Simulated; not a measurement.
# CaI2, r2SCAN: a self-consistent calculation at fixed positions

Program: an electronic-structure code (development build), plane waves with its own PAW datasets. The cell is strained, with displaced atoms. It was generated, and needn't be a real material.

## Input

Lengths are in Å, energies in eV and positions fractional. Keys for the starting density, mixing and convergence are left out.

```yaml
crystal:
  lattice:
    - [2.290477, 3.939894, 0.017962]
    - [-2.226809, 3.903135, 0.07404]
    - [-0.087121, 0.082521, 6.810791]
  atoms:
    - { symbol: Ca, position: [0.036554, 0.966043, 0.004658] }
    - { symbol: I, position: [0.307911, 0.354799, 0.248667] }
    - { symbol: I, position: [0.678564, 0.661234, 0.76039] }
kpoints:
  mp_grid: { grid: [5, 5, 3], shift: [0.0, 0.0, 0.5] }
magnetization:
  spin_polarized: false
scf:
  occupations: { method: fermi_dirac }
  lower_state_search: "off"
hamiltonian:
  pseudopotentials: { kind: paw }
  xc: r2scan
basis:
  ecutwfc: 500
```

## Result

- Free energy: -16883.1467 eV per cell, -5627.7156 eV per atom (its zero depends on the PAW datasets)
- Energy extrapolated to zero smearing: -16883.1467 eV per cell
- Valence electrons: 44
- k-points at the start of the run: 38
- Spin: not polarised

Electrons near each atom are the smooth valence density's integral over a sphere (radii in Å: Ca 1.40, I 1.40). The spheres may overlap, only waves up to 11 Å⁻¹ are summed, and the values aren't ionic charges.

| Atom | Electrons |
|---|---|
| Ca 1 | 8.40 |
| I 2 | 15.18 |
| I 3 | 15.17 |

Long-wave Fourier components of the smooth valence density, as its integral over the cell times exp(-iG·r), in electrons:

| h k l | d, Å | Re | Im |
|---|---|---|---|
| 0 0 1 | 6.808 | 9.59 | -0.28 |
| 1 0 0 | 3.942 | -3.23 | -1.96 |
| 1 1 0 | 3.920 | -6.33 | 0.00 |
| 0 1 0 | 3.885 | -7.51 | 2.13 |
| 1 1 1 | 3.433 | 24.8 | -0.96 |
| 1 0 -1 | 3.426 | 26.3 | 0.21 |
| 0 1 1 | 3.425 | -12.9 | 2.65 |
| 0 0 2 | 3.404 | -16.1 | 0.91 |
| 1 0 1 | 3.396 | -15.0 | -1.89 |
| 1 1 -1 | 3.362 | -13.3 | -0.32 |
| 0 1 -1 | 3.326 | 23.4 | 1.06 |
| 0 1 2 | 2.604 | 13.8 | -0.17 |
| 1 1 2 | 2.602 | 15.4 | -1.05 |
| 1 0 -2 | 2.589 | 13.1 | 0.00 |

This state isn't known to be the ground state.
